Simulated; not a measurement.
# CsF3Nb, PBE +U with spin-orbit coupling: a self-consistent calculation at fixed positions

Program: an electronic-structure code (development build), plane waves with its own PAW datasets. The cell is a known structure type with other elements put in, at an estimated volume. It was generated, and needn't be a real material.

## Input

Lengths are in Å, energies in eV and positions fractional. Keys for the starting density, mixing and convergence are left out.

```yaml
crystal:
  lattice:
    - [4.300518, 0.0, 0.0]
    - [0.0, 4.300518, 0.0]
    - [0.0, 0.0, 4.300518]
  atoms:
    - { symbol: Cs, position: [0.0, 0.0, 0.0] }
    - { symbol: F, position: [0.5, 0.5, 0.0] }
    - { symbol: F, position: [0.0, 0.5, 0.5] }
    - { symbol: F, position: [0.5, 0.0, 0.5] }
    - { symbol: Nb, position: [0.5, 0.5, 0.5], spin: 1, spin_axis: [0.0, 0.0, 1.0] }
kpoints:
  mp_grid: { grid: [4, 4, 4], shift: [0.0, 0.0, 0.0] }
magnetization:
  noncollinear: true
  spin_orbit: true
scf:
  occupations: { method: fermi_dirac }
hamiltonian:
  pseudopotentials: { kind: paw_fr }
  xc: pbe
  hubbard:
    projectors: all-electron-ortho-atomic
    sites: [{ species: Nb, l: d, u_eff: 3.47 }]
basis:
  ecutwfc: 420
```

## Result

- Free energy: -12654.4325 eV per cell, -2530.8865 eV per atom (its zero depends on the PAW datasets)
- Energy extrapolated to zero smearing: -12654.4324 eV per cell
- Valence electrons: 43
- k-points at the start of the run: 18
- Spin: spinor wavefunctions
- Total spin moment of the cell: about (0.0, 0.0, 3.0) μB

Electrons near each atom are the smooth valence density's integral over a sphere (radii in Å: Cs 1.40, F 0.96, Nb 1.40). The spheres may overlap, only waves up to 11 Å⁻¹ are summed, and the values aren't ionic charges. The spin moments are the program's own, under a smooth weight round each atom that overlaps its neighbours', so an atom can show some of a neighbour's spin and they needn't add up to the total.

| Atom | Electrons | Spin moment (x, y, z), μB |
|---|---|---|
| Cs 1 | 6.74 | 0.00, 0.00, 0.02 |
| F 2 | 6.77 | 0.00, 0.00, 0.26 |
| F 3 | 6.77 | 0.00, 0.00, 0.26 |
| F 4 | 6.77 | 0.00, 0.00, 0.26 |
| Nb 5 | 11.51 | 0.00, 0.00, 1.82 |

Eigenvalues of the Hubbard occupation matrices (spin and orbital together):

- Nb 5 4d: 0.07 0.07 0.07 0.15 0.15 0.16 0.16 0.99 0.99 0.99

Long-wave Fourier components of the smooth valence density, as its integral over the cell times exp(-iG·r), in electrons:

| h k l | d, Å | Re | Im |
|---|---|---|---|
| 0 0 1 | 4.301 | -10.4 | 0.00 |
| 0 1 0 | 4.301 | -10.4 | 0.00 |
| 1 0 0 | 4.301 | -10.4 | 0.00 |
| 0 1 1 | 3.041 | 4.50 | 0.00 |
| 0 1 -1 | 3.041 | 4.50 | 0.00 |
| 1 0 1 | 3.041 | 4.50 | 0.00 |
| 1 0 -1 | 3.041 | 4.50 | 0.00 |
| 1 1 0 | 3.041 | 4.50 | 0.00 |
| 1 -1 0 | 3.041 | 4.50 | 0.00 |
| 1 1 1 | 2.483 | 11.0 | 0.00 |
| 1 1 -1 | 2.483 | 11.0 | 0.00 |
| 1 -1 1 | 2.483 | 11.0 | 0.00 |
| 1 -1 -1 | 2.483 | 11.0 | 0.00 |
| 0 0 2 | 2.150 | 18.2 | 0.00 |

This state isn't known to be the ground state.
